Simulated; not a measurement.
# Se2O3Yb4, PBE: a self-consistent calculation at fixed positions

Program: an electronic-structure code (development build), plane waves with its own PAW datasets. The cell is a crystal's, with a point defect. It was generated, and needn't be a real material.

## Input

Lengths are in Å, energies in eV and positions fractional. Keys for the starting density, mixing and convergence are left out.

```yaml
crystal:
  lattice:
    - [5.496001, 3.187469, -0.047136]
    - [-1.822769, 3.17148, 0.006499]
    - [1.788863, 3.165268, 6.614244]
  atoms:
    - { symbol: Se, position: [0.998151, 0.010567, 0.001657] }
    - { symbol: Se, position: [0.48533, 0.502855, 0.009849] }
    - { symbol: O, position: [0.357898, 0.688553, 0.640225] }
    - { symbol: O, position: [0.137131, 0.838099, 0.38841] }
    - { symbol: O, position: [0.625237, 0.327882, 0.388013] }
    - { symbol: Yb, position: [0.049557, 0.330659, 0.291172] }
    - { symbol: Yb, position: [0.511644, 0.812406, 0.288636] }
    - { symbol: Yb, position: [0.466213, 0.151394, 0.696666] }
    - { symbol: Yb, position: [0.975081, 0.662851, 0.728337] }
kpoints:
  mp_grid: { grid: [3, 5, 3], shift: [0.0, 0.5, 0.5] }
magnetization:
  spin_polarized: false
scf:
  occupations: { method: fermi_dirac }
  lower_state_search: "off"
hamiltonian:
  pseudopotentials: { kind: paw }
  xc: pbe
basis:
  ecutwfc: 420
```

## Result

- Free energy: -67833.0910 eV per cell, -7537.0101 eV per atom (its zero depends on the PAW datasets)
- Energy extrapolated to zero smearing: -67832.7857 eV per cell
- Valence electrons: 146
- k-points at the start of the run: 23
- Spin: not polarised

Electrons near each atom are the smooth valence density's integral over a sphere (radii in Å: Se 1.40, O 0.95, Yb 1.40). The spheres may overlap, only waves up to 11 Å⁻¹ are summed, and the values aren't ionic charges.

| Atom | Electrons |
|---|---|
| Se 1 | 15.24 |
| Se 2 | 15.27 |
| O 3 | 5.81 |
| O 4 | 5.81 |
| O 5 | 5.78 |
| Yb 6 | 22.44 |
| Yb 7 | 22.41 |
| Yb 8 | 22.55 |
| Yb 9 | 22.20 |

Long-wave Fourier components of the smooth valence density, as its integral over the cell times exp(-iG·r), in electrons:

| h k l | d, Å | Re | Im |
|---|---|---|---|
| 0 0 1 | 6.634 | -3.79 | -4.13 |
| 1 0 0 | 5.763 | -4.63 | -12.0 |
| 1 0 1 | 5.697 | 5.88 | 4.57 |
| 1 0 -1 | 3.655 | 6.08 | 3.50 |
| 1 0 2 | 3.605 | -4.95 | 14.1 |
| 0 1 1 | 3.530 | -4.79 | 0.66 |
| 0 1 0 | 3.523 | -2.44 | 5.53 |
| 0 0 2 | 3.317 | -36.9 | 4.42 |
| 2 0 1 | 3.176 | -24.5 | 6.62 |
| 1 1 1 | 3.175 | -23.8 | -6.05 |
| 1 -1 0 | 3.165 | -4.37 | -1.32 |
| 2 0 0 | 2.881 | 78.4 | -2.46 |
| 1 1 0 | 2.869 | -6.96 | -1.36 |
| 1 -1 -1 | 2.868 | -20.6 | 10.0 |

This state isn't known to be the ground state.
